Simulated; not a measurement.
# O4Dy2Ag4, PBEsol: a self-consistent calculation at fixed positions

Program: an electronic-structure code (development build), plane waves with its own PAW datasets. The cell is a slab in vacuum. It was generated, and needn't be a real material.

## Input

Lengths are in Å, energies in eV and positions fractional. Keys for the starting density, mixing and convergence are left out.

```yaml
crystal:
  lattice:
    - [6.320999, 0.0, 0.0]
    - [3.458744, -4.974417, 0.0]
    - [0.0, 0.0, 14.17143]
  atoms:
    - { symbol: O, position: [0.186935, 0.107995, 0.275149] }
    - { symbol: O, position: [0.697931, 0.806945, 0.135988] }
    - { symbol: O, position: [0.345055, 0.557522, 0.195965] }
    - { symbol: O, position: [0.681163, 0.947455, 0.344634] }
    - { symbol: Dy, position: [0.926621, 0.96728, 0.191624] }
    - { symbol: Dy, position: [0.572446, 0.680705, 0.280893] }
    - { symbol: Ag, position: [0.246108, 0.321955, 0.225419] }
    - { symbol: Ag, position: [0.406732, 0.994664, 0.041524] }
    - { symbol: Ag, position: [0.455116, 0.451763, 0.06251] }
    - { symbol: Ag, position: [0.99189, 0.474449, 0.046677] }
kpoints:
  mp_grid: { grid: [4, 4, 1], shift: [0.5, 0.5, 0.0] }
magnetization:
  spin_polarized: false
scf:
  occupations: { method: methfessel_paxton, width: 0.2945 }
  lower_state_search: "off"
hamiltonian:
  pseudopotentials: { kind: paw }
  xc: pbesol
basis:
  ecutwfc: 420
```

## Result

- Free energy: -53313.3846 eV per cell, -5331.3385 eV per atom (its zero depends on the PAW datasets)
- Energy extrapolated to zero smearing: -53313.1869 eV per cell
- Valence electrons: 140
- k-points at the start of the run: 8
- Spin: not polarised

Electrons near each atom are the smooth valence density's integral over a sphere (radii in Å: O 0.95, Dy 1.40, Ag 1.40). The spheres may overlap, only waves up to 11 Å⁻¹ are summed, and the values aren't ionic charges.

| Atom | Electrons |
|---|---|
| O 1 | 5.78 |
| O 2 | 5.60 |
| O 3 | 5.73 |
| O 4 | 5.40 |
| Dy 5 | 17.81 |
| Dy 6 | 17.88 |
| Ag 7 | 19.05 |
| Ag 8 | 18.11 |
| Ag 9 | 18.09 |
| Ag 10 | 18.03 |

Long-wave Fourier components of the smooth valence density, as its integral over the cell times exp(-iG·r), in electrons:

| h k l | d, Å | Re | Im |
|---|---|---|---|
| 0 0 1 | 14.171 | 60.6 | -93.7 |
| 0 0 2 | 7.086 | -17.3 | -43.4 |
| 1 1 0 | 5.479 | -24.8 | -1.31 |
| 1 0 0 | 5.190 | -17.6 | -13.9 |
| 1 1 1 | 5.110 | -11.5 | 13.8 |
| 1 1 -1 | 5.110 | -14.0 | -7.17 |
| 0 1 0 | 4.974 | -6.54 | 2.09 |
| 1 0 1 | 4.873 | -12.0 | -4.36 |
| 1 0 -1 | 4.873 | 2.09 | -22.4 |
| 0 0 3 | 4.724 | 13.5 | 0.23 |
| 0 1 1 | 4.694 | -7.34 | -6.88 |
| 0 1 -1 | 4.694 | -16.5 | -6.41 |
| 1 1 2 | 4.334 | 4.19 | -2.13 |
| 1 1 -2 | 4.334 | -23.5 | -2.30 |

This state isn't known to be the ground state.
